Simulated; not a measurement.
# Li3SbZnWO6Sr2, PBE: a self-consistent calculation at fixed positions

Program: an electronic-structure code (development build), plane waves with its own PAW datasets. The cell is a stack of two films. It was generated, and needn't be a real material.

## Input

Lengths are in Å, energies in eV and positions fractional. Keys for the starting density, mixing and convergence are left out.

```yaml
crystal:
  lattice:
    - [5.154175, -0.016261, -0.032162]
    - [-2.563005, -4.569502, 0.110505]
    - [-0.057888, -0.196245, 9.562591]
  atoms:
    - { symbol: Li, position: [0.551336, 0.753575, 0.209481] }
    - { symbol: Li, position: [0.897055, 0.413152, 0.040523] }
    - { symbol: Sb, position: [0.243009, 0.078991, 0.130056] }
    - { symbol: Li, position: [0.8867, 0.409617, 0.294847] }
    - { symbol: Zn, position: [0.221006, 0.278527, 0.42291] }
    - { symbol: W, position: [0.535809, 0.933835, 0.698166] }
    - { symbol: O, position: [0.715275, 0.296497, 0.865475] }
    - { symbol: O, position: [0.925416, 0.117739, 0.543951] }
    - { symbol: O, position: [0.36066, 0.568613, 0.54723] }
    - { symbol: O, position: [0.181883, 0.740292, 0.881485] }
    - { symbol: O, position: [0.740321, 0.763978, 0.874905] }
    - { symbol: O, position: [0.357211, 0.118503, 0.550704] }
    - { symbol: Sr, position: [0.206792, 0.298366, 0.863622] }
    - { symbol: Sr, position: [0.861113, 0.594217, 0.550108] }
kpoints:
  mp_grid: { grid: [4, 4, 2], shift: [0.0, 0.0, 0.5] }
magnetization:
  spin_polarized: false
scf:
  occupations: { method: fermi_dirac }
  lower_state_search: "off"
hamiltonian:
  pseudopotentials: { kind: paw }
  xc: pbe
basis:
  ecutwfc: 420
```

## Result

- Free energy: -31292.0413 eV per cell, -2235.1458 eV per atom (its zero depends on the PAW datasets)
- Energy extrapolated to zero smearing: -31291.9423 eV per cell
- Valence electrons: 106
- k-points at the start of the run: 16
- Spin: not polarised

Electrons near each atom are the smooth valence density's integral over a sphere (radii in Å: Li 1.40, Sb 1.40, Zn 1.40, W 1.40, O 0.95, Sr 1.40). The spheres may overlap, only waves up to 11 Å⁻¹ are summed, and the values aren't ionic charges.

| Atom | Electrons |
|---|---|
| Li 1 | 2.43 |
| Li 2 | 3.04 |
| Sb 3 | 13.08 |
| Li 4 | 2.55 |
| Zn 5 | 12.78 |
| W 6 | 11.91 |
| O 7 | 5.50 |
| O 8 | 5.67 |
| O 9 | 5.65 |
| O 10 | 5.45 |
| O 11 | 5.40 |
| O 12 | 5.69 |
| Sr 13 | 8.20 |
| Sr 14 | 8.10 |

Long-wave Fourier components of the smooth valence density, as its integral over the cell times exp(-iG·r), in electrons:

| h k l | d, Å | Re | Im |
|---|---|---|---|
| 0 0 1 | 9.556 | -9.07 | 18.0 |
| 0 0 2 | 4.778 | 12.8 | -0.76 |
| 0 1 0 | 4.575 | 8.01 | -13.7 |
| 1 0 0 | 4.503 | -1.31 | -17.2 |
| 1 -1 0 | 4.478 | 7.71 | -0.61 |
| 0 1 1 | 4.194 | -5.74 | 5.61 |
| 1 -1 -1 | 4.104 | 2.97 | 1.97 |
| 1 0 1 | 4.088 | -9.47 | -5.92 |
| 0 1 -1 | 4.062 | 13.8 | 4.13 |
| 1 0 -1 | 4.059 | 13.8 | 9.41 |
| 1 -1 1 | 4.007 | -13.4 | -21.6 |
| 0 1 2 | 3.374 | -3.41 | -24.6 |
| 1 -1 -2 | 3.319 | 18.1 | -7.92 |
| 1 0 2 | 3.292 | 8.10 | 0.44 |

This state isn't known to be the ground state.
